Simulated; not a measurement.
# Co5Y, r2SCAN: a self-consistent calculation at fixed positions

Program: an electronic-structure code (development build), plane waves with its own PAW datasets. The cell matches entry 1524434 of the Crystallography Open Database, at 0.963 times its volume per atom.

## Input

Lengths are in Å, energies in eV and positions fractional. Keys for the starting density, mixing and convergence are left out.

```yaml
crystal:
  lattice:
    - [4.88056029, 0.0, 0.0]
    - [-2.44028014, 4.22669162, 0.0]
    - [0.0, 0.0, 3.92656975]
  atoms:
    - { symbol: Co, position: [0.3333, 0.6667, 0.0] }
    - { symbol: Co, position: [0.6666, 0.3333, 0.0] }
    - { symbol: "Y", position: [0.0, 0.0, 0.0] }
    - { symbol: Co, position: [0.5, 0.0, 0.5] }
    - { symbol: Co, position: [0.5, 0.5, 0.5] }
    - { symbol: Co, position: [0.0, 0.5, 0.5] }
kpoints:
  mp_grid: { grid: [4, 4, 5], shift: [0.0, 0.0, 0.5] }
magnetization:
  spin_polarized: false
scf:
  occupations: { method: fermi_dirac, width: 0.1396 }
  lower_state_search: "off"
hamiltonian:
  pseudopotentials: { kind: paw }
  xc: r2scan
basis:
  ecutwfc: 500
```

## Result

- Free energy: -29516.1233 eV per cell, -4919.3539 eV per atom (its zero depends on the PAW datasets)
- Energy extrapolated to zero smearing: -29515.7234 eV per cell
- Valence electrons: 96
- k-points at the start of the run: 21
- Spin: not polarised

Electrons near each atom are the smooth valence density's integral over a sphere (radii in Å: Co 1.39, Y 1.40). The spheres may overlap, only waves up to 11 Å⁻¹ are summed, and the values aren't ionic charges.

| Atom | Electrons |
|---|---|
| Co 1 | 17.02 |
| Co 2 | 17.02 |
| Y 3 | 8.96 |
| Co 4 | 17.03 |
| Co 5 | 17.03 |
| Co 6 | 17.03 |

Long-wave Fourier components of the smooth valence density, as its integral over the cell times exp(-iG·r), in electrons:

| h k l | d, Å | Re | Im |
|---|---|---|---|
| 0 1 0 | 4.227 | -21.7 | 0.00 |
| 1 0 0 | 4.227 | -21.7 | 0.00 |
| 1 -1 0 | 4.227 | -21.7 | 0.00 |
| 0 0 1 | 3.927 | -7.24 | 0.00 |
| 0 1 1 | 2.877 | 4.98 | 0.00 |
| 0 1 -1 | 2.877 | 4.98 | 0.00 |
| 1 0 1 | 2.877 | 4.97 | 0.00 |
| 1 0 -1 | 2.877 | 4.97 | 0.00 |
| 1 -1 1 | 2.877 | 4.97 | 0.00 |
| 1 -1 -1 | 2.877 | 4.97 | 0.00 |
| 1 -2 0 | 2.440 | 15.0 | 0.01 |
| 1 1 0 | 2.440 | 15.0 | 0.01 |
| 2 -1 0 | 2.440 | 15.0 | 0.01 |
| 0 2 0 | 2.113 | 23.1 | 0.00 |

This state isn't known to be the ground state.
